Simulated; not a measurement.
# As3K3S6, PBEsol: a self-consistent calculation at fixed positions

Program: an electronic-structure code (development build), plane waves with its own PAW datasets. The cell is a slab in vacuum. It was generated, and needn't be a real material.

## Input

Lengths are in Å, energies in eV and positions fractional. Keys for the starting density, mixing and convergence are left out.

```yaml
crystal:
  lattice:
    - [7.497984, 0.0, 0.0]
    - [1.040685, -3.8239, 0.0]
    - [0.0, 0.0, 23.98892733]
  atoms:
    - { symbol: As, position: [0.489247, 0.451861, 0.3039711] }
    - { symbol: As, position: [0.415999, 0.977255, 0.44731224] }
    - { symbol: As, position: [0.310503, 0.51692, 0.59193666] }
    - { symbol: K, position: [0.939806, 0.687681, 0.37586998] }
    - { symbol: K, position: [0.84713, 0.298318, 0.51748309] }
    - { symbol: K, position: [0.772809, 0.792101, 0.66145653] }
    - { symbol: S, position: [0.631504, 0.370516, 0.41303523] }
    - { symbol: S, position: [0.54126, 0.881731, 0.55391843] }
    - { symbol: S, position: [0.462165, 0.430603, 0.6960289] }
    - { symbol: S, position: [0.261451, 0.054625, 0.34163202] }
    - { symbol: S, position: [0.18739, 0.591289, 0.48479746] }
    - { symbol: S, position: [0.075876, 0.13371, 0.63205126] }
kpoints:
  mp_grid: { grid: [3, 5, 1], shift: [0.0, 0.0, 0.0] }
magnetization:
  spin_polarized: false
scf:
  occupations: { method: fermi_dirac }
hamiltonian:
  pseudopotentials: { kind: paw }
  xc: pbesol
basis:
  ecutwfc: 420
```

## Result

- Free energy: -24298.2980 eV per cell, -2024.8582 eV per atom (its zero depends on the PAW datasets)
- Energy extrapolated to zero smearing: -24298.1454 eV per cell
- Valence electrons: 108
- k-points at the start of the run: 8
- Spin: not polarised

Electrons near each atom are the smooth valence density's integral over a sphere (radii in Å: As 1.40, K 1.40, S 1.32). The spheres may overlap, only waves up to 11 Å⁻¹ are summed, and the values aren't ionic charges.

| Atom | Electrons |
|---|---|
| As 1 | 13.48 |
| As 2 | 13.55 |
| As 3 | 13.48 |
| K 4 | 7.85 |
| K 5 | 7.88 |
| K 6 | 7.87 |
| S 7 | 5.16 |
| S 8 | 5.14 |
| S 9 | 4.94 |
| S 10 | 5.05 |
| S 11 | 5.14 |
| S 12 | 5.07 |

Long-wave Fourier components of the smooth valence density, as the integral over the cell of the density times exp(-iG·r), in electrons:

| h k l | d, Å | Re | Im |
|---|---|---|---|
| 0 0 1 | 23.989 | -77.1 | -5.04 |
| 0 0 2 | 11.995 | 16.1 | 2.22 |
| 0 0 3 | 7.996 | 19.0 | 4.28 |
| 1 0 0 | 7.235 | -25.2 | -12.2 |
| 1 0 1 | 6.927 | 12.5 | 19.2 |
| 1 0 -1 | 6.927 | 15.9 | 0.92 |
| 1 0 2 | 6.195 | 1.88 | -12.6 |
| 1 0 -2 | 6.195 | 4.68 | 1.81 |
| 0 0 4 | 5.997 | -12.4 | -3.84 |
| 1 0 3 | 5.365 | 2.83 | -0.95 |
| 1 0 -3 | 5.365 | -11.6 | 2.35 |
| 0 0 5 | 4.798 | -5.03 | -5.33 |
| 1 0 4 | 4.617 | -15.6 | 7.06 |
| 1 0 -4 | 4.617 | 0.43 | 0.08 |

This state isn't known to be the ground state.
